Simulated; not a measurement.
# Ga4Rh4, PBE: a self-consistent calculation at fixed positions

Program: an electronic-structure code (development build), plane waves with its own PAW datasets. The cell is strained, with displaced atoms. It was generated, and needn't be a real material.

## Input

Lengths are in Å, energies in eV and positions fractional. Keys for the starting density, mixing and convergence are left out.

```yaml
crystal:
  lattice:
    - [6.029727, 0.053742, 0.002827]
    - [0.053742, 6.110068, -0.06903]
    - [0.001413, -0.034515, 3.010135]
  atoms:
    - { symbol: Ga, position: [0.007276, 0.012165, 0.00679] }
    - { symbol: Ga, position: [0.006734, 0.477953, 0.968743] }
    - { symbol: Ga, position: [0.480938, 0.987075, 0.976181] }
    - { symbol: Ga, position: [0.480135, 0.501204, 0.058085] }
    - { symbol: Rh, position: [0.250738, 0.226979, 0.549591] }
    - { symbol: Rh, position: [0.26329, 0.740125, 0.543968] }
    - { symbol: Rh, position: [0.727989, 0.287769, 0.503454] }
    - { symbol: Rh, position: [0.753675, 0.743421, 0.522484] }
kpoints:
  mp_grid: { grid: [3, 3, 6], shift: [0.5, 0.5, 0.0] }
magnetization:
  spin_polarized: false
scf:
  occupations: { method: fermi_dirac }
  lower_state_search: "off"
hamiltonian:
  pseudopotentials: { kind: paw }
  xc: pbe
basis:
  ecutwfc: 420
```

## Result

- Free energy: -40747.9870 eV per cell, -5093.4984 eV per atom (its zero depends on the PAW datasets)
- Energy extrapolated to zero smearing: -40747.9371 eV per cell
- Valence electrons: 120
- k-points at the start of the run: 28
- Spin: not polarised

Electrons near each atom are the smooth valence density's integral over a sphere (radii in Å: Ga 1.40, Rh 1.40). The spheres may overlap, only waves up to 11 Å⁻¹ are summed, and the values aren't ionic charges.

| Atom | Electrons |
|---|---|
| Ga 1 | 12.27 |
| Ga 2 | 12.39 |
| Ga 3 | 12.46 |
| Ga 4 | 12.57 |
| Rh 5 | 16.61 |
| Rh 6 | 16.54 |
| Rh 7 | 16.42 |
| Rh 8 | 16.35 |

Long-wave Fourier components of the smooth valence density, as the integral over the cell of the density times exp(-iG·r), in electrons:

| h k l | d, Å | Re | Im |
|---|---|---|---|
| 0 1 0 | 6.108 | -2.91 | -0.92 |
| 1 0 0 | 6.029 | -2.92 | -3.93 |
| 1 1 0 | 4.329 | 0.18 | -6.99 |
| 1 -1 0 | 4.253 | 0.99 | -2.62 |
| 0 2 0 | 3.054 | -5.76 | 2.09 |
| 2 0 0 | 3.014 | -6.80 | 2.27 |
| 0 0 1 | 3.010 | -6.59 | 7.57 |
| 1 2 0 | 2.744 | -5.96 | -2.85 |
| 0 1 -1 | 2.724 | 3.35 | -3.90 |
| 2 1 0 | 2.722 | -3.15 | -1.28 |
| 1 -2 0 | 2.705 | 9.10 | -1.35 |
| 1 0 1 | 2.694 | 6.46 | -0.57 |
| 1 0 -1 | 2.691 | -1.39 | -6.25 |
| 2 -1 0 | 2.684 | 6.75 | 2.00 |

This state isn't known to be the ground state.
